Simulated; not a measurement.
# Pt12In4, PBE: a self-consistent calculation at fixed positions

Program: an electronic-structure code (development build), plane waves with its own PAW datasets. The cell is a slab in vacuum. It was generated, and needn't be a real material.

## Input

Lengths are in Å, energies in eV and positions fractional. Keys for the starting density, mixing and convergence are left out.

```yaml
crystal:
  lattice:
    - [5.482206, 0.0, 0.0]
    - [-2.763563, 4.882835, 0.0]
    - [0.0, 0.0, 23.92202276]
  atoms:
    - { symbol: Pt, position: [0.66292, 0.331614, 0.35936805] }
    - { symbol: Pt, position: [0.005753, 0.017366, 0.45249913] }
    - { symbol: Pt, position: [0.340195, 0.681609, 0.54925265] }
    - { symbol: Pt, position: [0.704443, 0.352254, 0.64155085] }
    - { symbol: Pt, position: [0.190287, 0.356947, 0.35788131] }
    - { symbol: Pt, position: [0.524163, 0.003372, 0.45793559] }
    - { symbol: Pt, position: [0.85764, 0.686154, 0.55151983] }
    - { symbol: Pt, position: [0.186435, 0.352896, 0.64467888] }
    - { symbol: Pt, position: [0.674213, 0.846681, 0.35532112] }
    - { symbol: Pt, position: [0.020849, 0.516568, 0.45523974] }
    - { symbol: Pt, position: [0.335932, 0.152602, 0.54770437] }
    - { symbol: Pt, position: [0.679452, 0.859049, 0.64321661] }
    - { symbol: In, position: [0.173305, 0.828241, 0.35847713] }
    - { symbol: In, position: [0.514099, 0.514035, 0.45078301] }
    - { symbol: In, position: [0.848795, 0.184666, 0.54862747] }
    - { symbol: In, position: [0.209754, 0.854198, 0.64316346] }
kpoints:
  mp_grid: { grid: [4, 4, 1], shift: [0.0, 0.5, 0.0] }
magnetization:
  spin_polarized: false
scf:
  occupations: { method: fermi_dirac }
  lower_state_search: "off"
hamiltonian:
  pseudopotentials: { kind: paw }
  xc: pbe
efield:
  axis: 3
  dipole_correction: true
basis:
  ecutwfc: 420
```

## Result

- Free energy: -172667.3929 eV per cell, -10791.7121 eV per atom (its zero depends on the PAW datasets)
- Energy extrapolated to zero smearing: -172667.1599 eV per cell
- Valence electrons: 268
- k-points at the start of the run: 8
- Spin: not polarised

Electrons near each atom are the smooth valence density's integral over a sphere (radii in Å: Pt 1.40, In 1.40). The spheres may overlap, only waves up to 11 Å⁻¹ are summed, and the values aren't ionic charges.

| Atom | Electrons |
|---|---|
| Pt 1 | 16.99 |
| Pt 2 | 17.15 |
| Pt 3 | 17.23 |
| Pt 4 | 17.04 |
| Pt 5 | 17.01 |
| Pt 6 | 17.21 |
| Pt 7 | 17.17 |
| Pt 8 | 16.98 |
| Pt 9 | 16.97 |
| Pt 10 | 17.16 |
| Pt 11 | 17.18 |
| Pt 12 | 17.03 |
| In 13 | 11.65 |
| In 14 | 11.77 |
| In 15 | 11.85 |
| In 16 | 11.75 |

Long-wave Fourier components of the smooth valence density, as its integral over the cell times exp(-iG·r), in electrons:

| h k l | d, Å | Re | Im |
|---|---|---|---|
| 0 0 1 | 23.922 | -210 | 1.70 |
| 0 0 2 | 11.961 | 78.2 | -2.34 |
| 0 0 3 | 7.974 | 33.9 | 1.84 |
| 0 0 4 | 5.981 | -62.1 | -0.94 |
| 0 1 0 | 4.883 | -0.17 | -1.30 |
| 1 -1 0 | 4.790 | -4.78 | 8.74 |
| 0 0 5 | 4.784 | 16.0 | 0.27 |
| 0 1 1 | 4.784 | -2.66 | -1.10 |
| 0 1 -1 | 4.784 | -0.56 | -0.58 |
| 1 0 0 | 4.771 | -2.22 | 2.31 |
| 1 -1 1 | 4.697 | 6.30 | -6.10 |
| 1 -1 -1 | 4.697 | 3.75 | -2.65 |
| 1 0 1 | 4.679 | 0.99 | 0.34 |
| 1 0 -1 | 4.679 | -0.80 | -0.30 |

This state isn't known to be the ground state.
